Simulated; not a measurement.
# Li2Cl8Gd2, PBE: a self-consistent calculation at fixed positions

Program: an electronic-structure code (development build), plane waves with its own PAW datasets. The cell matches entry 1535276 of the Crystallography Open Database, at 1.000 times its volume per atom.

## Input

Lengths are in Å, energies in eV and positions fractional. Keys for the starting density, mixing and convergence are left out.

```yaml
crystal:
  lattice:
    - [0.0, 6.462327, 0.0]
    - [6.462327, 0.0, 0.0]
    - [3.231163, 3.231163, -6.580814]
  atoms:
    - { symbol: Li, position: [0.375, 0.125, 0.75] }
    - { symbol: Li, position: [0.625, 0.875, 0.25] }
    - { symbol: Cl, position: [0.8758, 0.6733, 0.0894] }
    - { symbol: Cl, position: [0.1733, 0.0348, 0.5894] }
    - { symbol: Cl, position: [0.5348, 0.2373, 0.0894] }
    - { symbol: Cl, position: [0.7373, 0.3758, 0.5894] }
    - { symbol: Cl, position: [0.1242, 0.3267, 0.9106] }
    - { symbol: Cl, position: [0.8267, 0.9652, 0.4106] }
    - { symbol: Cl, position: [0.4652, 0.7627, 0.9106] }
    - { symbol: Cl, position: [0.2627, 0.6242, 0.4106] }
    - { symbol: Gd, position: [0.875, 0.625, 0.75] }
    - { symbol: Gd, position: [0.125, 0.375, 0.25] }
kpoints:
  mp_grid: { grid: [3, 3, 3], shift: [0.0, 0.0, 0.5] }
magnetization:
  spin_polarized: false
scf:
  occupations: { method: fermi_dirac }
  lower_state_search: "off"
hamiltonian:
  pseudopotentials: { kind: paw }
  xc: pbe
basis:
  ecutwfc: 420
```

## Result

- Free energy: -27719.7174 eV per cell, -2309.9764 eV per atom (its zero depends on the PAW datasets)
- Energy extrapolated to zero smearing: -27718.8693 eV per cell
- Valence electrons: 98
- k-points at the start of the run: 6
- Spin: not polarised

Electrons near each atom are the smooth valence density's integral over a sphere (radii in Å: Li 1.40, Cl 1.28, Gd 1.40). The spheres may overlap, only waves up to 11 Å⁻¹ are summed, and the values aren't ionic charges.

| Atom | Electrons |
|---|---|
| Li 1 | 2.82 |
| Li 2 | 2.82 |
| Cl 3 | 6.25 |
| Cl 4 | 6.25 |
| Cl 5 | 6.25 |
| Cl 6 | 6.25 |
| Cl 7 | 6.25 |
| Cl 8 | 6.25 |
| Cl 9 | 6.25 |
| Cl 10 | 6.25 |
| Gd 11 | 15.66 |
| Gd 12 | 15.66 |

Long-wave Fourier components of the smooth valence density, as the integral over the cell of the density times exp(-iG·r), in electrons:

| h k l | d, Å | Re | Im |
|---|---|---|---|
| 0 1 0 | 5.801 | -19.0 | 0.00 |
| 1 0 0 | 5.801 | 19.0 | 0.00 |
| 1 0 1 | 5.801 | -19.0 | 0.00 |
| 0 1 1 | 5.801 | -19.0 | 0.00 |
| 1 1 0 | 3.753 | -26.6 | 0.00 |
| 1 1 2 | 3.753 | 26.6 | 0.00 |
| 1 -1 1 | 3.753 | 26.6 | 0.00 |
| 1 -1 -1 | 3.753 | -26.6 | 0.00 |
| 0 1 -1 | 3.630 | 5.44 | 0.00 |
| 1 0 -1 | 3.630 | 5.44 | 0.00 |
| 0 1 2 | 3.630 | 5.44 | 0.00 |
| 1 0 2 | 3.630 | -5.44 | 0.00 |
| 0 0 2 | 3.290 | -12.5 | 0.00 |
| 0 2 1 | 3.231 | 3.19 | 0.00 |

This state isn't known to be the ground state. Spin polarisation was switched off, and a magnetic state may lie much lower.
